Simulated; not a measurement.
# IrCd2Gd3O6, PBE: a self-consistent calculation at fixed positions

Program: an electronic-structure code (development build), plane waves with its own PAW datasets. The cell is a known structure type with other elements put in, then strained and with its atoms displaced. It was generated, and needn't be a real material.

## Input

Lengths are in Å, energies in eV and positions fractional. Keys for the starting density, mixing and convergence are left out.

```yaml
crystal:
  lattice:
    - [2.856006, 5.057402, 0.113766]
    - [2.928707, -5.099486, -0.072442]
    - [1.943786, -0.116211, -5.628341]
  atoms:
    - { symbol: Ir, position: [0.023094, 0.036279, 0.967235] }
    - { symbol: Cd, position: [0.711232, 0.325065, 0.965395] }
    - { symbol: Cd, position: [0.397279, 0.703364, 0.959743] }
    - { symbol: Gd, position: [0.439964, 0.439415, 0.49578] }
    - { symbol: Gd, position: [0.779967, 0.198021, 0.495716] }
    - { symbol: Gd, position: [0.133469, 0.802009, 0.54989] }
    - { symbol: O, position: [0.621526, 0.921711, 0.237666] }
    - { symbol: O, position: [0.122612, 0.409518, 0.798921] }
    - { symbol: O, position: [0.386833, 0.084551, 0.780966] }
    - { symbol: O, position: [0.916567, 0.605032, 0.230977] }
    - { symbol: O, position: [0.800246, 0.768264, 0.761016] }
    - { symbol: O, position: [0.208046, 0.208911, 0.184179] }
kpoints:
  mp_grid: { grid: [4, 4, 3], shift: [0.5, 0.0, 0.0] }
magnetization:
  spin_polarized: false
scf:
  occupations: { method: fermi_dirac }
  lower_state_search: "off"
hamiltonian:
  pseudopotentials: { kind: paw }
  xc: pbe
basis:
  ecutwfc: 420
```

## Result

- Free energy: -59826.2024 eV per cell, -4985.5169 eV per atom (its zero depends on the PAW datasets)
- Energy extrapolated to zero smearing: -59825.0835 eV per cell
- Valence electrons: 147
- k-points at the start of the run: 24
- Spin: not polarised

Electrons near each atom are the smooth valence density's integral over a sphere (radii in Å: Ir 1.40, Cd 1.40, Gd 1.40, O 0.95). The spheres may overlap, only waves up to 11 Å⁻¹ are summed, and the values aren't ionic charges.

| Atom | Electrons |
|---|---|
| Ir 1 | 16.26 |
| Cd 2 | 18.83 |
| Cd 3 | 18.81 |
| Gd 4 | 16.07 |
| Gd 5 | 16.12 |
| Gd 6 | 16.20 |
| O 7 | 5.58 |
| O 8 | 5.75 |
| O 9 | 5.71 |
| O 10 | 5.58 |
| O 11 | 5.68 |
| O 12 | 5.66 |

Long-wave Fourier components of the smooth valence density, as its integral over the cell times exp(-iG·r), in electrons:

| h k l | d, Å | Re | Im |
|---|---|---|---|
| 0 0 1 | 5.639 | 10.3 | 15.0 |
| 1 -1 0 | 5.075 | -6.25 | -0.43 |
| 0 1 0 | 4.827 | -0.78 | -6.84 |
| 1 0 0 | 4.819 | -1.53 | 1.55 |
| 0 1 1 | 4.368 | 1.18 | 1.76 |
| 1 0 1 | 4.260 | 4.93 | 3.38 |
| 1 -1 -1 | 3.843 | -2.24 | 12.1 |
| 1 -1 1 | 3.706 | 3.77 | 7.40 |
| 1 0 -1 | 3.263 | -6.93 | 1.64 |
| 0 1 -1 | 3.222 | 6.06 | 0.81 |
| 1 -2 0 | 2.882 | 6.97 | -2.19 |
| 2 -1 0 | 2.877 | 7.73 | -29.9 |
| 1 1 1 | 2.849 | 0.35 | -16.9 |
| 0 1 2 | 2.831 | -0.51 | -13.2 |

This state isn't known to be the ground state.
